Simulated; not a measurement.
# Pb2Ti2O6, a composed functional +U: a self-consistent calculation at fixed positions

Program: an electronic-structure code (development build), plane waves with its own PAW datasets. The cell matches entry 2107523 of the Crystallography Open Database, at 1.031 times its volume per atom.

## Input

Lengths are in Å, energies in eV and positions fractional. Keys for the starting density, mixing and convergence are left out.

```yaml
crystal:
  lattice:
    - [3.95160139, 0.0, 0.0]
    - [0.0, 7.90320277, 0.0]
    - [0.0, 0.0, 4.16637002]
  atoms:
    - { symbol: Pb, position: [0.0, 0.0, 0.0] }
    - { symbol: Pb, position: [0.0, 0.5, 0.0] }
    - { symbol: Ti, position: [0.5, 0.25, 0.5347] }
    - { symbol: Ti, position: [0.5, 0.75, 0.5347] }
    - { symbol: O, position: [0.5, 0.25, 0.102] }
    - { symbol: O, position: [0.5, 0.75, 0.102] }
    - { symbol: O, position: [0.5, 0.0, 0.605] }
    - { symbol: O, position: [0.5, 0.5, 0.605] }
    - { symbol: O, position: [0.0, 0.25, 0.605] }
    - { symbol: O, position: [0.0, 0.75, 0.605] }
kpoints:
  mp_grid: { grid: [5, 3, 4], shift: [0.5, 0.0, 0.0] }
magnetization:
  spin_polarized: true
scf:
  occupations: { method: fermi_dirac }
hamiltonian:
  pseudopotentials: { kind: paw }
  xc:
    exchange: { pbe: { weight: 1.0, kappa: 0.778, mu: 0.2377 } }
    correlation: { pbe: 1.0 }
  hubbard:
    projectors: all-electron-ortho-atomic
    sites: [{ species: Ti, l: d, u_eff: 5.13 }]
basis:
  ecutwfc: 420
```

## Result

- Free energy: -32292.5679 eV per cell, -3229.2568 eV per atom (its zero depends on the PAW datasets)
- Energy extrapolated to zero smearing: -32292.5679 eV per cell
- Valence electrons: 88
- k-points at the start of the run: 18
- Spin: collinear, with every site's spin moment under 0.01 μB

Electrons near each atom are the smooth valence density's integral over a sphere (radii in Å: Pb 1.40, Ti 1.40, O 0.95). The spheres may overlap, only waves up to 11 Å⁻¹ are summed, and the values aren't ionic charges.

| Atom | Electrons |
|---|---|
| Pb 1 | 11.80 |
| Pb 2 | 11.80 |
| Ti 3 | 11.71 |
| Ti 4 | 11.71 |
| O 5 | 5.70 |
| O 6 | 5.70 |
| O 7 | 5.72 |
| O 8 | 5.72 |
| O 9 | 5.72 |
| O 10 | 5.72 |

Long-wave Fourier components of the smooth valence density, as its integral over the cell times exp(-iG·r), in electrons:

| h k l | d, Å | Re | Im |
|---|---|---|---|
| 0 0 1 | 4.166 | -5.86 | 10.2 |
| 1 0 0 | 3.952 | -8.52 | 0.00 |
| 0 2 0 | 3.952 | -8.52 | 0.00 |
| 1 0 1 | 2.867 | 20.5 | 2.30 |
| 1 0 -1 | 2.867 | 20.5 | -2.30 |
| 0 2 1 | 2.867 | 20.5 | 2.30 |
| 0 2 -1 | 2.867 | 20.5 | -2.30 |
| 1 2 0 | 2.794 | 18.5 | 0.00 |
| 1 -2 0 | 2.794 | 18.5 | 0.00 |
| 1 2 1 | 2.321 | 17.3 | -11.0 |
| 1 2 -1 | 2.321 | 17.3 | 11.0 |
| 1 -2 1 | 2.321 | 17.3 | -11.0 |
| 1 -2 -1 | 2.321 | 17.3 | 11.0 |
| 0 0 2 | 2.083 | 23.2 | -23.0 |

This state isn't known to be the ground state.
